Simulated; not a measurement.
# P12Ga4, a composed functional: a self-consistent calculation at fixed positions

Program: an electronic-structure code (development build), plane waves with its own PAW datasets. The cell is a known structure type with other elements put in, at an estimated volume. It was generated, and needn't be a real material.

## Input

Lengths are in Å, energies in eV and positions fractional. Keys for the starting density, mixing and convergence are left out.

```yaml
crystal:
  lattice:
    - [7.497381, 0.0, 0.0]
    - [0.0, 4.762535, 0.0]
    - [-2.844096, 0.0, 8.853018]
  atoms:
    - { symbol: P, position: [0.32967, 0.2439, 0.20961] }
    - { symbol: P, position: [0.67033, 0.7439, 0.29039] }
    - { symbol: P, position: [0.67033, 0.7561, 0.79039] }
    - { symbol: P, position: [0.32967, 0.2561, 0.70961] }
    - { symbol: P, position: [0.3276, 0.7485, 0.95305] }
    - { symbol: P, position: [0.6724, 0.2485, 0.54695] }
    - { symbol: P, position: [0.6724, 0.2515, 0.04695] }
    - { symbol: P, position: [0.3276, 0.7515, 0.45305] }
    - { symbol: Ga, position: [0.20053, 0.9978, 0.04962] }
    - { symbol: Ga, position: [0.79947, 0.4978, 0.45038] }
    - { symbol: Ga, position: [0.79947, 0.0022, 0.95038] }
    - { symbol: Ga, position: [0.20053, 0.5022, 0.54962] }
    - { symbol: P, position: [0.00135, 0.2233, 0.885] }
    - { symbol: P, position: [0.99865, 0.7233, 0.615] }
    - { symbol: P, position: [0.99865, 0.7767, 0.115] }
    - { symbol: P, position: [0.00135, 0.2767, 0.385] }
kpoints:
  mp_grid: { grid: [3, 4, 2], shift: [0.5, 0.5, 0.0] }
magnetization:
  spin_polarized: false
scf:
  occupations: { method: fermi_dirac }
  lower_state_search: "off"
hamiltonian:
  pseudopotentials: { kind: paw }
  xc: { exchange: { rpw86: 0.18, slater: 0.82 }, correlation: vwn5 }
basis:
  ecutwfc: 420
```

## Result

- Free energy: -23739.6669 eV per cell, -1483.7292 eV per atom (its zero depends on the PAW datasets)
- Energy extrapolated to zero smearing: -23739.4714 eV per cell
- Valence electrons: 112
- k-points at the start of the run: 8
- Spin: not polarised

Electrons near each atom are the smooth valence density's integral over a sphere (radii in Å: P 1.39, Ga 1.40). The spheres may overlap, only waves up to 11 Å⁻¹ are summed, and the values aren't ionic charges.

| Atom | Electrons |
|---|---|
| P 1 | 4.50 |
| P 2 | 4.50 |
| P 3 | 4.50 |
| P 4 | 4.50 |
| P 5 | 4.50 |
| P 6 | 4.50 |
| P 7 | 4.50 |
| P 8 | 4.50 |
| Ga 9 | 13.91 |
| Ga 10 | 13.91 |
| Ga 11 | 13.91 |
| Ga 12 | 13.91 |
| P 13 | 4.66 |
| P 14 | 4.66 |
| P 15 | 4.66 |
| P 16 | 4.66 |

Long-wave Fourier components of the smooth valence density, as its integral over the cell times exp(-iG·r), in electrons:

| h k l | d, Å | Re | Im |
|---|---|---|---|
| 1 0 0 | 7.138 | 15.5 | 0.00 |
| 0 0 2 | 4.426 | 36.0 | 0.00 |
| 1 0 -2 | 4.415 | 35.6 | 0.00 |
| 0 1 1 | 4.194 | 41.7 | 0.00 |
| 0 1 -1 | 4.194 | 41.7 | 0.00 |
| 1 1 0 | 3.962 | 0.53 | 0.00 |
| 1 -1 0 | 3.962 | -0.53 | 0.00 |
| 1 1 -1 | 3.869 | 25.7 | 0.00 |
| 1 -1 -1 | 3.869 | 25.7 | 0.00 |
| 2 0 0 | 3.569 | -33.2 | 0.00 |
| 1 1 1 | 3.407 | 0.76 | 0.00 |
| 1 -1 1 | 3.407 | 0.76 | 0.00 |
| 1 0 2 | 3.333 | -9.93 | 0.00 |
| 2 0 -2 | 3.318 | -10.9 | 0.00 |

This state isn't known to be the ground state.
